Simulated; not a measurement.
# ZnAgF3, a composed functional: a self-consistent calculation at fixed positions

Program: an electronic-structure code (development build), plane waves with its own PAW datasets. The cell is disordered. It was generated, and needn't be a real material.

## Input

Lengths are in Å, energies in eV and positions fractional. Keys for the starting density, mixing and convergence are left out.

```yaml
crystal:
  lattice:
    - [4.151714, 0.287353, 0.310267]
    - [0.212644, 3.974278, -0.812613]
    - [-0.592207, -0.34652, 3.708252]
  atoms:
    - { symbol: Zn, position: [6.8e-05, 0.711382, 0.160696] }
    - { symbol: Ag, position: [0.486639, 0.527419, 0.640254] }
    - { symbol: F, position: [0.495356, 0.951698, 0.23345] }
    - { symbol: F, position: [0.731633, 0.229786, 0.069725] }
    - { symbol: F, position: [0.000177, 0.261369, 0.467121] }
kpoints:
  mp_grid: { grid: [4, 5, 5], shift: [0.0, 0.5, 0.0] }
magnetization:
  spin_polarized: false
scf:
  occupations: { method: fermi_dirac }
  lower_state_search: "off"
hamiltonian:
  pseudopotentials: { kind: paw }
  xc:
    exchange: { pbe: { weight: 1.0, kappa: 0.72, mu: 0.2742 } }
    correlation: pbesol
basis:
  ecutwfc: 420
```

## Result

- Free energy: -13421.4485 eV per cell, -2684.2897 eV per atom (its zero depends on the PAW datasets)
- Energy extrapolated to zero smearing: -13421.4274 eV per cell
- Valence electrons: 52
- k-points at the start of the run: 51
- Spin: not polarised

Electrons near each atom are the smooth valence density's integral over a sphere (radii in Å: Zn 1.40, Ag 1.40, F 0.96). The spheres may overlap, only waves up to 11 Å⁻¹ are summed, and the values aren't ionic charges.

| Atom | Electrons |
|---|---|
| Zn 1 | 10.88 |
| Ag 2 | 17.92 |
| F 3 | 6.66 |
| F 4 | 6.70 |
| F 5 | 6.70 |

Long-wave Fourier components of the smooth valence density, as its integral over the cell times exp(-iG·r), in electrons:

| h k l | d, Å | Re | Im |
|---|---|---|---|
| 1 0 0 | 4.142 | -6.18 | 4.62 |
| 0 1 0 | 3.868 | -10.6 | 1.31 |
| 0 0 1 | 3.597 | -3.94 | -6.29 |
| 0 1 -1 | 3.120 | 5.06 | 17.2 |
| 1 1 0 | 2.951 | 10.2 | 0.96 |
| 1 0 -1 | 2.803 | 2.89 | 17.0 |
| 1 -1 0 | 2.718 | -1.06 | 1.96 |
| 1 1 -1 | 2.650 | -8.93 | -2.62 |
| 1 0 1 | 2.636 | 8.05 | -5.93 |
| 1 -1 1 | 2.360 | -17.5 | 5.78 |
| 0 1 1 | 2.321 | 9.84 | -7.65 |
| 2 0 0 | 2.071 | 19.6 | 0.77 |
| 1 1 1 | 2.033 | 1.37 | 18.8 |
| 1 -1 -1 | 2.017 | -4.68 | -21.8 |

This state isn't known to be the ground state.
